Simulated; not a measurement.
# Ge2ThRu2, a composed functional: a self-consistent calculation at fixed positions

Program: an electronic-structure code (development build), plane waves with its own PAW datasets. The cell matches entry 1539361 of the Crystallography Open Database, at 1.025 times its volume per atom.

## Input

Lengths are in Å, energies in eV and positions fractional. Keys for the starting density, mixing and convergence are left out.

```yaml
crystal:
  lattice:
    - [0.0, 4.299195, 0.0]
    - [4.299195, 0.0, 0.0]
    - [2.149597, 2.149597, -5.01203]
  atoms:
    - { symbol: Ge, position: [0.375, 0.375, 0.25] }
    - { symbol: Ge, position: [0.625, 0.625, 0.75] }
    - { symbol: Th, position: [0.0, 0.0, 0.0] }
    - { symbol: Ru, position: [0.75, 0.25, 0.5] }
    - { symbol: Ru, position: [0.25, 0.75, 0.5] }
kpoints:
  mp_grid: { grid: [3, 3, 2], shift: [0, 0, 0] }
magnetization:
  spin_polarized: false
scf:
  occupations: { method: fermi_dirac, width: 0.0541 }
hamiltonian:
  pseudopotentials: { kind: paw }
  xc: { exchange: pbe, correlation: pbe, exx: { coeff: 0.17 } }
basis:
  ecutwfc: 420
```

## Result

The hybrid ran on the mesh above. Its free energy and density were then corrected to a 5×5×4 mesh, by adding the change that a PBE run showed between the two meshes.

- Free energy: -33586.7150 eV per cell, -6717.3430 eV per atom (its zero depends on the PAW datasets)
- Valence electrons: 72
- k-points at the start of the run: 8
- Spin: not polarised

Electrons near each atom are the smooth valence density's integral over a sphere (radii in Å: Ge 1.40, Th 1.40, Ru 1.40). The spheres may overlap, only waves up to 11 Å⁻¹ are summed, and the values aren't ionic charges.

| Atom | Electrons |
|---|---|
| Ge 1 | 13.42 |
| Ge 2 | 13.42 |
| Th 3 | 8.41 |
| Ru 4 | 15.35 |
| Ru 5 | 15.35 |

Long-wave Fourier components of the smooth valence density, as its integral over the cell times exp(-iG·r), in electrons:

| h k l | d, Å | Re | Im |
|---|---|---|---|
| 0 0 1 | 5.012 | -18.9 | 0.00 |
| 0 1 0 | 3.951 | -9.71 | 0.00 |
| 0 1 1 | 3.951 | -9.71 | 0.00 |
| 1 0 0 | 3.951 | -9.71 | 0.00 |
| 1 0 1 | 3.951 | -9.71 | 0.00 |
| 1 -1 0 | 3.040 | 3.67 | 0.00 |
| 1 1 1 | 3.040 | 3.65 | 0.00 |
| 0 1 2 | 2.638 | 15.4 | 0.00 |
| 1 0 2 | 2.638 | 15.4 | 0.00 |
| 0 1 -1 | 2.638 | 15.4 | 0.00 |
| 1 0 -1 | 2.638 | 15.4 | 0.00 |
| 1 1 2 | 2.599 | 19.3 | 0.00 |
| 1 -1 1 | 2.599 | 19.3 | 0.00 |
| 1 -1 -1 | 2.599 | 19.3 | 0.00 |

This state isn't known to be the ground state.
